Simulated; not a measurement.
# Ru2YbGe2, a composed functional: a self-consistent calculation at fixed positions

Program: an electronic-structure code (development build), plane waves with its own PAW datasets. The cell is a known structure type with other elements put in, then strained and with its atoms displaced. It was generated, and needn't be a real material.

## Input

Lengths are in Å, energies in eV and positions fractional. Keys for the starting density, mixing and convergence are left out.

```yaml
crystal:
  lattice:
    - [-0.014091, 4.275759, 0.006047]
    - [4.281022, -0.014091, -0.000205]
    - [2.1337, 2.123912, -4.875598]
  atoms:
    - { symbol: Ru, position: [0.769719, 0.262444, 0.440008] }
    - { symbol: Ru, position: [0.305638, 0.778234, 0.540643] }
    - { symbol: Yb, position: [0.02195, 0.976983, 0.005053] }
    - { symbol: Ge, position: [0.331518, 0.295663, 0.224305] }
    - { symbol: Ge, position: [0.622352, 0.555128, 0.729078] }
kpoints:
  mp_grid: { grid: [3, 3, 2], shift: [0, 0, 0] }
magnetization:
  spin_polarized: false
scf:
  occupations: { method: fermi_dirac }
hamiltonian:
  pseudopotentials: { kind: paw }
  xc:
    exchange: hjs_pbesol
    correlation: pbesol
    exx: { coeff: 0.191, omega: 0.257 }
basis:
  ecutwfc: 420
```

## Result

The hybrid ran on the mesh above. Its free energy and density were then corrected to a 5×5×4 mesh, by adding the change that a PBEsol run showed between the two meshes.

- Free energy: -33886.4052 eV per cell, -6777.2810 eV per atom (its zero depends on the PAW datasets)
- Valence electrons: 84
- k-points at the start of the run: 10
- Spin: not polarised

Electrons near each atom are the smooth valence density's integral over a sphere (radii in Å: Ru 1.40, Yb 1.40, Ge 1.40). The spheres may overlap, only waves up to 11 Å⁻¹ are summed, and the values aren't ionic charges.

| Atom | Electrons |
|---|---|
| Ru 1 | 15.42 |
| Ru 2 | 15.66 |
| Yb 3 | 22.15 |
| Ge 4 | 13.64 |
| Ge 5 | 13.83 |

Long-wave Fourier components of the smooth valence density, as its integral over the cell times exp(-iG·r), in electrons:

| h k l | d, Å | Re | Im |
|---|---|---|---|
| 0 0 1 | 4.878 | -4.27 | -2.13 |
| 0 1 1 | 3.920 | -3.07 | -6.71 |
| 1 0 0 | 3.920 | 2.78 | -3.94 |
| 0 1 0 | 3.920 | 6.28 | -4.26 |
| 1 0 1 | 3.912 | 11.4 | -10.0 |
| 1 -1 0 | 3.035 | 14.9 | -8.64 |
| 1 1 1 | 3.015 | 13.9 | 18.1 |
| 1 0 -1 | 2.592 | 25.6 | -0.59 |
| 0 1 2 | 2.590 | 33.8 | 9.19 |
| 0 1 -1 | 2.590 | 31.0 | 5.77 |
| 1 0 2 | 2.585 | 12.9 | 2.72 |
| 1 -1 -1 | 2.579 | 29.0 | -5.81 |
| 1 -1 1 | 2.575 | 31.4 | -5.76 |
| 1 1 0 | 2.567 | 27.8 | -7.44 |

This state isn't known to be the ground state.
